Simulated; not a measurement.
# SrB6, r2SCAN: a self-consistent calculation at fixed positions

Program: an electronic-structure code (development build), plane waves with its own PAW datasets. The cell is a known structure type with other elements put in, at an estimated volume. It was generated, and needn't be a real material.

## Input

Lengths are in Å, energies in eV and positions fractional. Keys for the starting density, mixing and convergence are left out.

```yaml
crystal:
  lattice:
    - [4.284327, 0.0, 0.0]
    - [0.0, 4.284327, 0.0]
    - [0.0, 0.0, 4.284327]
  atoms:
    - { symbol: Sr, position: [0.5, 0.5, 0.5] }
    - { symbol: B, position: [0.0, 0.0, 0.293] }
    - { symbol: B, position: [0.0, 0.0, 0.707] }
    - { symbol: B, position: [0.293, 0.0, 0.0] }
    - { symbol: B, position: [0.707, 0.0, 0.0] }
    - { symbol: B, position: [0.0, 0.293, 0.0] }
    - { symbol: B, position: [0.0, 0.707, 0.0] }
kpoints:
  mp_grid: { grid: [4, 4, 4], shift: [0.0, 0.0, 0.0] }
magnetization:
  spin_polarized: false
scf:
  occupations: { method: gaussian, width: 0.1086 }
  lower_state_search: "off"
hamiltonian:
  pseudopotentials: { kind: paw }
  xc: r2scan
basis:
  ecutwfc: 500
```

## Result

- Free energy: -4497.9277 eV per cell, -642.5611 eV per atom (its zero depends on the PAW datasets)
- Energy extrapolated to zero smearing: -4497.9276 eV per cell
- Valence electrons: 28
- k-points at the start of the run: 10
- Spin: not polarised

Electrons near each atom are the smooth valence density's integral over a sphere (radii in Å: Sr 1.40, B 1.15). The spheres may overlap, only waves up to 11 Å⁻¹ are summed, and the values aren't ionic charges.

| Atom | Electrons |
|---|---|
| Sr 1 | 7.98 |
| B 2 | 3.42 |
| B 3 | 3.42 |
| B 4 | 3.42 |
| B 5 | 3.42 |
| B 6 | 3.42 |
| B 7 | 3.42 |

Long-wave Fourier components of the smooth valence density, as its integral over the cell times exp(-iG·r), in electrons:

| h k l | d, Å | Re | Im |
|---|---|---|---|
| 0 0 1 | 4.284 | 0.84 | 0.00 |
| 0 1 0 | 4.284 | 0.84 | 0.00 |
| 1 0 0 | 4.284 | 0.84 | 0.00 |
| 0 1 1 | 3.030 | 5.97 | 0.00 |
| 0 1 -1 | 3.030 | 5.97 | 0.00 |
| 1 0 1 | 3.030 | 5.97 | 0.00 |
| 1 0 -1 | 3.030 | 5.97 | 0.00 |
| 1 1 0 | 3.030 | 5.97 | 0.00 |
| 1 -1 0 | 3.030 | 5.97 | 0.00 |
| 1 1 1 | 2.474 | -5.21 | 0.00 |
| 1 1 -1 | 2.474 | -5.21 | 0.00 |
| 1 -1 1 | 2.474 | -5.21 | 0.00 |
| 1 -1 -1 | 2.474 | -5.21 | 0.00 |
| 0 0 2 | 2.142 | 4.15 | 0.00 |

This state isn't known to be the ground state.
